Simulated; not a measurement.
# B2Ru3Er, r2SCAN: a self-consistent calculation at fixed positions

Program: an electronic-structure code (development build), plane waves with its own PAW datasets. The cell matches entry 1510672 of the Crystallography Open Database, at 0.994 times its volume per atom.

## Input

Lengths are in Å, energies in eV and positions fractional. Keys for the starting density, mixing and convergence are left out.

```yaml
crystal:
  lattice:
    - [2.728099, 4.725205, 0.0]
    - [-2.728099, 4.725205, 0.0]
    - [0.0, 0.0, 3.011039]
  atoms:
    - { symbol: B, position: [0.3333, 0.3334, 0.0] }
    - { symbol: B, position: [0.6666, 0.6667, 0.0] }
    - { symbol: Ru, position: [0.5, 0.5, 0.5] }
    - { symbol: Ru, position: [0.5, 0.0, 0.5] }
    - { symbol: Ru, position: [0.0, 0.5, 0.5] }
    - { symbol: Er, position: [0.0, 0.0, 0.0] }
kpoints:
  mp_grid: { grid: [4, 4, 6], shift: [0.0, 0.0, 0.5] }
magnetization:
  spin_polarized: false
scf:
  occupations: { method: fermi_dirac, width: 0.0112 }
  lower_state_search: standard
hamiltonian:
  pseudopotentials: { kind: paw }
  xc: r2scan
basis:
  ecutwfc: 500
```

## Result

- Free energy: -30084.4008 eV per cell, -5014.0668 eV per atom (its zero depends on the PAW datasets)
- Energy extrapolated to zero smearing: -30084.3967 eV per cell
- Valence electrons: 76
- k-points at the start of the run: 21
- Spin: not polarised

Electrons near each atom are the smooth valence density's integral over a sphere (radii in Å: B 1.15, Ru 1.40, Er 1.40). The spheres may overlap, only waves up to 11 Å⁻¹ are summed, and the values aren't ionic charges.

| Atom | Electrons |
|---|---|
| B 1 | 3.20 |
| B 2 | 3.20 |
| Ru 3 | 15.57 |
| Ru 4 | 15.56 |
| Ru 5 | 15.56 |
| Er 6 | 20.06 |

Long-wave Fourier components of the smooth valence density, as its integral over the cell times exp(-iG·r), in electrons:

| h k l | d, Å | Re | Im |
|---|---|---|---|
| 0 1 0 | 4.725 | 3.04 | 0.00 |
| 1 0 0 | 4.725 | 3.04 | 0.00 |
| 1 1 0 | 4.725 | 3.03 | 0.00 |
| 0 0 1 | 3.011 | -11.7 | 0.00 |
| 1 -1 0 | 2.728 | 6.94 | 0.00 |
| 1 2 0 | 2.728 | 6.94 | 0.00 |
| 2 1 0 | 2.728 | 6.94 | 0.00 |
| 0 1 1 | 2.539 | 19.9 | 0.00 |
| 0 1 -1 | 2.539 | 19.9 | 0.00 |
| 1 0 1 | 2.539 | 19.9 | 0.00 |
| 1 0 -1 | 2.539 | 19.9 | 0.00 |
| 1 1 1 | 2.539 | 19.9 | 0.00 |
| 1 1 -1 | 2.539 | 19.9 | 0.00 |
| 0 2 0 | 2.363 | 33.3 | 0.00 |

This state isn't known to be the ground state.
